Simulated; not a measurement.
# Li4Ca2, a composed functional: a self-consistent calculation at fixed positions

Program: an electronic-structure code (development build), plane waves with its own PAW datasets. The cell matches entry 1536964 of the Crystallography Open Database, at 1.001 times its volume per atom.

## Input

Lengths are in Å, energies in eV and positions fractional. Keys for the starting density, mixing and convergence are left out.

```yaml
crystal:
  lattice:
    - [0.0, 4.429082, 4.429082]
    - [4.429082, 0.0, 4.429082]
    - [4.429082, 4.429082, 0.0]
  atoms:
    - { symbol: Li, position: [0.625, 0.625, 0.625] }
    - { symbol: Li, position: [0.125, 0.625, 0.625] }
    - { symbol: Li, position: [0.625, 0.625, 0.125] }
    - { symbol: Li, position: [0.625, 0.125, 0.625] }
    - { symbol: Ca, position: [0.0, 0.0, 0.0] }
    - { symbol: Ca, position: [0.25, 0.25, 0.25] }
kpoints:
  mp_grid: { grid: [2, 2, 2], shift: [0, 0, 0] }
magnetization:
  spin_polarized: false
scf:
  occupations: { method: gaussian, width: 0.0879 }
hamiltonian:
  pseudopotentials: { kind: paw }
  xc:
    exchange: pbe
    correlation: pbe
    exx: { coeff: 0.241, omega: 0.162 }
basis:
  ecutwfc: 420
```

## Result

The hybrid ran on the mesh above. Its free energy and density were then corrected to a 4×4×4 mesh, by adding the change that a PBE run showed between the two meshes.

- Free energy: -4454.0525 eV per cell, -742.3421 eV per atom (its zero depends on the PAW datasets)
- Valence electrons: 32
- k-points at the start of the run: 3
- Spin: not polarised

Electrons near each atom are the smooth valence density's integral over a sphere (radii in Å: Li 1.40, Ca 1.40). The spheres may overlap, only waves up to 11 Å⁻¹ are summed, and the values aren't ionic charges.

| Atom | Electrons |
|---|---|
| Li 1 | 2.47 |
| Li 2 | 2.47 |
| Li 3 | 2.47 |
| Li 4 | 2.47 |
| Ca 5 | 8.26 |
| Ca 6 | 8.26 |

Long-wave Fourier components of the smooth valence density, as its integral over the cell times exp(-iG·r), in electrons:

| h k l | d, Å | Re | Im |
|---|---|---|---|
| 0 0 1 | 5.114 | 4.28 | -4.28 |
| 0 1 0 | 5.114 | 4.28 | -4.28 |
| 1 0 0 | 5.114 | 4.28 | -4.28 |
| 1 1 1 | 5.114 | 4.28 | 4.28 |
| 0 1 -1 | 3.132 | 11.4 | 0.00 |
| 1 0 -1 | 3.132 | 11.4 | 0.00 |
| 1 1 2 | 3.132 | 11.4 | 0.00 |
| 1 2 1 | 3.132 | 11.4 | 0.00 |
| 1 -1 0 | 3.132 | 11.4 | 0.00 |
| 2 1 1 | 3.132 | 11.4 | 0.00 |
| 1 2 2 | 2.671 | 7.43 | -7.43 |
| 2 1 2 | 2.671 | 7.43 | -7.43 |
| 0 1 2 | 2.671 | 7.43 | 7.43 |
| 0 2 1 | 2.671 | 7.43 | 7.43 |

This state isn't known to be the ground state.
